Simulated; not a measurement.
# YbS2Tl, r2SCAN: a self-consistent calculation at fixed positions

Program: an electronic-structure code (development build), plane waves with its own PAW datasets. The cell is a known structure type with other elements put in, at an estimated volume. It was generated, and needn't be a real material.

## Input

Lengths are in Å, energies in eV and positions fractional. Keys for the starting density, mixing and convergence are left out.

```yaml
crystal:
  lattice:
    - [1.98247, 3.433738, 0.0]
    - [-1.98247, 3.433738, 0.0]
    - [-1.98247, 1.144576, 7.499344]
  atoms:
    - { symbol: Yb, position: [0.0, 0.0, 0.0] }
    - { symbol: S, position: [0.264, 0.472, 0.792] }
    - { symbol: S, position: [0.736, 0.528, 0.208] }
    - { symbol: Tl, position: [0.5, 0.0, 0.5] }
kpoints:
  mp_grid: { grid: [5, 6, 3], shift: [0.5, 0.5, 0.0] }
magnetization:
  spin_polarized: false
scf:
  occupations: { method: fermi_dirac, width: 0.0994 }
  lower_state_search: standard
hamiltonian:
  pseudopotentials: { kind: paw }
  xc: r2scan
basis:
  ecutwfc: 500
```

## Result

- Free energy: -27081.9297 eV per cell, -6770.4824 eV per atom (its zero depends on the PAW datasets)
- Energy extrapolated to zero smearing: -27081.8331 eV per cell
- Valence electrons: 49
- k-points at the start of the run: 45
- Spin: not polarised

Electrons near each atom are the smooth valence density's integral over a sphere (radii in Å: Yb 1.40, S 1.32, Tl 1.40). The spheres may overlap, only waves up to 11 Å⁻¹ are summed, and the values aren't ionic charges.

| Atom | Electrons |
|---|---|
| Yb 1 | 21.95 |
| S 2 | 5.33 |
| S 3 | 5.33 |
| Tl 4 | 11.15 |

Long-wave Fourier components of the smooth valence density, as its integral over the cell times exp(-iG·r), in electrons:

| h k l | d, Å | Re | Im |
|---|---|---|---|
| 0 0 1 | 7.499 | 13.4 | 0.00 |
| 0 0 2 | 3.750 | 20.4 | 0.00 |
| 0 1 1 | 3.394 | 9.09 | 0.00 |
| 1 0 0 | 3.394 | 9.09 | 0.00 |
| 1 1 0 | 3.394 | 9.09 | 0.00 |
| 0 1 0 | 3.284 | 18.7 | 0.00 |
| 1 1 1 | 3.284 | 18.7 | 0.00 |
| 1 0 -1 | 3.284 | 18.7 | 0.00 |
| 0 1 2 | 2.931 | 27.7 | 0.00 |
| 1 0 1 | 2.931 | 27.7 | 0.00 |
| 1 1 -1 | 2.931 | 27.7 | 0.00 |
| 0 1 -1 | 2.730 | 7.28 | 0.00 |
| 1 0 -2 | 2.730 | 7.28 | 0.00 |
| 1 1 2 | 2.730 | 7.28 | 0.00 |

This state isn't known to be the ground state.
